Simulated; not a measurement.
# SnSe4Ti2Hg, PBE: a self-consistent calculation at fixed positions

Program: an electronic-structure code (development build), plane waves with its own PAW datasets. The cell is a known structure type with other elements put in, at an estimated volume. It was generated, and needn't be a real material.

## Input

Lengths are in Å, energies in eV and positions fractional. Keys for the starting density, mixing and convergence are left out.

```yaml
crystal:
  lattice:
    - [0.0, 5.832383, 0.0]
    - [5.832383, 0.0, 0.0]
    - [2.916192, 2.916192, -5.712459]
  atoms:
    - { symbol: Sn, position: [0.5, 0.5, 0.0] }
    - { symbol: Se, position: [0.3973, 0.3973, 0.7236] }
    - { symbol: Se, position: [0.6027, 0.1209, 0.2764] }
    - { symbol: Se, position: [0.8791, 0.8791, 0.7236] }
    - { symbol: Se, position: [0.1209, 0.6027, 0.2764] }
    - { symbol: Ti, position: [0.75, 0.25, 0.5], spin: 1, spin_axis: [-0.59895, -0.10412, 0.79399] }
    - { symbol: Ti, position: [0.25, 0.75, 0.5], spin: 1, spin_axis: [0.365, 0.14566, 0.91954] }
    - { symbol: Hg, position: [0.0, 0.0, 0.0] }
kpoints:
  mp_grid: { grid: [4, 4, 3], shift: [0.0, 0.0, 0.0] }
magnetization:
  noncollinear: true
  spin_orbit: false
scf:
  occupations: { method: cold, width: 0.0367 }
hamiltonian:
  pseudopotentials: { kind: paw }
  xc: pbe
basis:
  ecutwfc: 420
```

## Result

- Free energy: -46714.6605 eV per cell, -5839.3326 eV per atom (its zero depends on the PAW datasets)
- Energy extrapolated to zero smearing: -46714.6606 eV per cell
- Valence electrons: 122
- k-points at the start of the run: 17
- Spin: spinor wavefunctions
- Total spin moment of the cell: about (-0.2, 0.0, 1.2) μB

Electrons near each atom are the smooth valence density's integral over a sphere (radii in Å: Sn 1.40, Se 1.40, Ti 1.40, Hg 1.40). The spheres may overlap, only waves up to 11 Å⁻¹ are summed, and the values aren't ionic charges. The spin moments are the program's own, under a smooth weight round each atom that overlaps its neighbours', so an atom can show some of a neighbour's spin and they needn't add up to the total.

| Atom | Electrons | Spin moment (x, y, z), μB |
|---|---|---|
| Sn 1 | 12.45 | 0.00, 0.00, 0.01 |
| Se 2 | 15.29 | 0.00, 0.00, -0.01 |
| Se 3 | 15.29 | 0.00, 0.00, 0.00 |
| Se 4 | 15.29 | 0.00, 0.00, 0.00 |
| Se 5 | 15.29 | 0.00, 0.00, 0.00 |
| Ti 6 | 11.10 | -0.07, 0.01, 0.47 |
| Ti 7 | 11.10 | -0.06, 0.01, 0.47 |
| Hg 8 | 18.71 | 0.00, 0.00, -0.01 |

Long-wave Fourier components of the smooth valence density, as its integral over the cell times exp(-iG·r), in electrons:

| h k l | d, Å | Re | Im |
|---|---|---|---|
| 0 0 1 | 5.713 | -0.83 | 0.00 |
| 0 1 0 | 5.195 | 3.55 | 0.00 |
| 0 1 1 | 5.195 | 3.55 | 0.00 |
| 1 0 0 | 5.195 | 3.55 | 0.00 |
| 1 0 1 | 5.195 | 3.55 | 0.00 |
| 1 -1 0 | 4.124 | 7.85 | 0.00 |
| 1 1 1 | 4.124 | 7.83 | 0.00 |
| 1 -1 1 | 3.344 | 38.2 | 45.8 |
| 1 -1 -1 | 3.344 | 38.2 | -45.8 |
| 1 1 0 | 3.344 | 38.2 | 45.8 |
| 1 1 2 | 3.344 | 38.2 | -45.8 |
| 0 1 -1 | 3.189 | 6.84 | 0.00 |
| 1 0 -1 | 3.189 | 6.84 | 0.00 |
| 0 1 2 | 3.189 | 6.84 | 0.00 |

This state isn't known to be the ground state.
